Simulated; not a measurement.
# Mg6O8, a composed functional: a self-consistent calculation at fixed positions

Program: an electronic-structure code (development build), plane waves with its own PAW datasets. The cell is a known structure type with other elements put in, then strained and with its atoms displaced. It was generated, and needn't be a real material.

## Input

Lengths are in Å, energies in eV and positions fractional. Keys for the starting density, mixing and convergence are left out.

```yaml
crystal:
  lattice:
    - [-0.118579, 4.449676, 4.317463]
    - [4.346839, 0.081795, 4.117089]
    - [4.42598, 4.328443, 0.002653]
  atoms:
    - { symbol: Mg, position: [0.642411, 0.631615, 0.637717] }
    - { symbol: Mg, position: [0.139815, 0.619313, 0.616283] }
    - { symbol: Mg, position: [0.616425, 0.620389, 0.128645] }
    - { symbol: Mg, position: [0.649682, 0.131642, 0.622212] }
    - { symbol: O, position: [0.376015, 0.381203, 0.388974] }
    - { symbol: O, position: [0.371207, 0.873351, 0.870723] }
    - { symbol: O, position: [0.365851, 0.357672, 0.872768] }
    - { symbol: O, position: [0.846899, 0.400773, 0.877308] }
    - { symbol: O, position: [0.877616, 0.386283, 0.398156] }
    - { symbol: O, position: [0.884901, 0.857025, 0.839526] }
    - { symbol: O, position: [0.381652, 0.853357, 0.374164] }
    - { symbol: O, position: [0.870511, 0.895649, 0.37086] }
    - { symbol: Mg, position: [0.004658, 0.989004, 0.014803] }
    - { symbol: Mg, position: [0.295741, 0.266112, 0.227086] }
kpoints:
  mp_grid: { grid: [4, 4, 4], shift: [0.5, 0.0, 0.5] }
magnetization:
  spin_polarized: false
scf:
  occupations: { method: fermi_dirac }
  lower_state_search: "off"
hamiltonian:
  pseudopotentials: { kind: paw }
  xc: { exchange: r2scan, correlation: pbe }
total_charge: -2
basis:
  ecutwfc: 500
```

## Result

- Free energy: -16105.9628 eV per cell, -1150.4259 eV per atom (its zero depends on the PAW datasets)
- Energy extrapolated to zero smearing: -16105.7880 eV per cell
- Valence electrons: 110
- k-points at the start of the run: 32
- Spin: not polarised

Electrons near each atom are the smooth valence density's integral over a sphere (radii in Å: Mg 1.40, O 0.95). The spheres may overlap, only waves up to 11 Å⁻¹ are summed, and the values aren't ionic charges.

| Atom | Electrons |
|---|---|
| Mg 1 | 9.65 |
| Mg 2 | 9.69 |
| Mg 3 | 9.55 |
| Mg 4 | 9.63 |
| O 5 | 5.83 |
| O 6 | 5.72 |
| O 7 | 5.76 |
| O 8 | 5.78 |
| O 9 | 5.67 |
| O 10 | 5.74 |
| O 11 | 5.73 |
| O 12 | 5.79 |
| Mg 13 | 10.10 |
| Mg 14 | 10.24 |

Long-wave Fourier components of the smooth valence density, as its integral over the cell times exp(-iG·r), in electrons:

| h k l | d, Å | Re | Im |
|---|---|---|---|
| 1 0 0 | 5.175 | -5.58 | 4.53 |
| 1 1 1 | 4.991 | -2.43 | -7.09 |
| 0 0 1 | 4.982 | -4.25 | 4.42 |
| 0 1 0 | 4.860 | -5.88 | 4.84 |
| 0 1 1 | 4.442 | -0.34 | -0.80 |
| 1 0 1 | 4.344 | -3.53 | 0.39 |
| 1 1 0 | 4.209 | 2.02 | 3.29 |
| 1 0 -1 | 3.127 | 13.5 | -4.60 |
| 1 -1 0 | 3.117 | 14.6 | -1.84 |
| 2 1 1 | 3.097 | 13.5 | -0.26 |
| 1 1 2 | 3.095 | 14.8 | -3.42 |
| 1 2 1 | 2.988 | 14.2 | 0.11 |
| 0 1 -1 | 2.954 | 13.9 | -0.03 |
| 1 -1 -1 | 2.713 | 16.5 | 11.7 |

This state isn't known to be the ground state.
